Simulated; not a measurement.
# GdAg2, PBEsol: a self-consistent calculation at fixed positions

Program: an electronic-structure code (development build), plane waves with its own PAW datasets. The cell is a known structure type with other elements put in, at an estimated volume. It was generated, and needn't be a real material.

## Input

Lengths are in Å, energies in eV and positions fractional. Keys for the starting density, mixing and convergence are left out.

```yaml
crystal:
  lattice:
    - [0.0, 3.7393284, 0.0]
    - [3.7393284, 0.0, 0.0]
    - [1.8696637, 1.8696637, -4.66855367]
  atoms:
    - { symbol: Gd, position: [0.0, 0.0, 0.0] }
    - { symbol: Ag, position: [0.333, 0.333, 0.334] }
    - { symbol: Ag, position: [0.667, 0.667, 0.666] }
kpoints:
  mp_grid: { grid: [5, 5, 4], shift: [0.5, 0.5, 0.0] }
magnetization:
  spin_polarized: false
scf:
  occupations: { method: fermi_dirac }
  lower_state_search: "off"
hamiltonian:
  pseudopotentials: { kind: paw }
  xc: pbesol
basis:
  ecutwfc: 420
```

## Result

- Free energy: -24266.2450 eV per cell, -8088.7483 eV per atom (its zero depends on the PAW datasets)
- Energy extrapolated to zero smearing: -24265.7994 eV per cell
- Valence electrons: 56
- k-points at the start of the run: 33
- Spin: not polarised

Electrons near each atom are the smooth valence density's integral over a sphere (radii in Å: Gd 1.40, Ag 1.40). The spheres may overlap, only waves up to 11 Å⁻¹ are summed, and the values aren't ionic charges.

| Atom | Electrons |
|---|---|
| Gd 1 | 15.87 |
| Ag 2 | 18.08 |
| Ag 3 | 18.08 |

Long-wave Fourier components of the smooth valence density, as its integral over the cell times exp(-iG·r), in electrons:

| h k l | d, Å | Re | Im |
|---|---|---|---|
| 0 0 1 | 4.669 | -2.04 | 0.00 |
| 0 1 0 | 3.471 | -2.09 | 0.00 |
| 0 1 1 | 3.471 | -2.09 | 0.00 |
| 1 0 0 | 3.471 | -2.09 | 0.00 |
| 1 0 1 | 3.471 | -2.09 | 0.00 |
| 1 1 1 | 2.644 | 32.1 | 0.00 |
| 1 -1 0 | 2.644 | 32.1 | 0.00 |
| 0 1 2 | 2.392 | 29.0 | 0.00 |
| 0 1 -1 | 2.392 | 29.0 | 0.00 |
| 1 0 2 | 2.392 | 29.0 | 0.00 |
| 1 0 -1 | 2.392 | 29.0 | 0.00 |
| 0 0 2 | 2.334 | -1.75 | 0.00 |
| 1 1 0 | 2.301 | -1.82 | 0.00 |
| 1 1 2 | 2.301 | -1.82 | 0.00 |

This state isn't known to be the ground state.
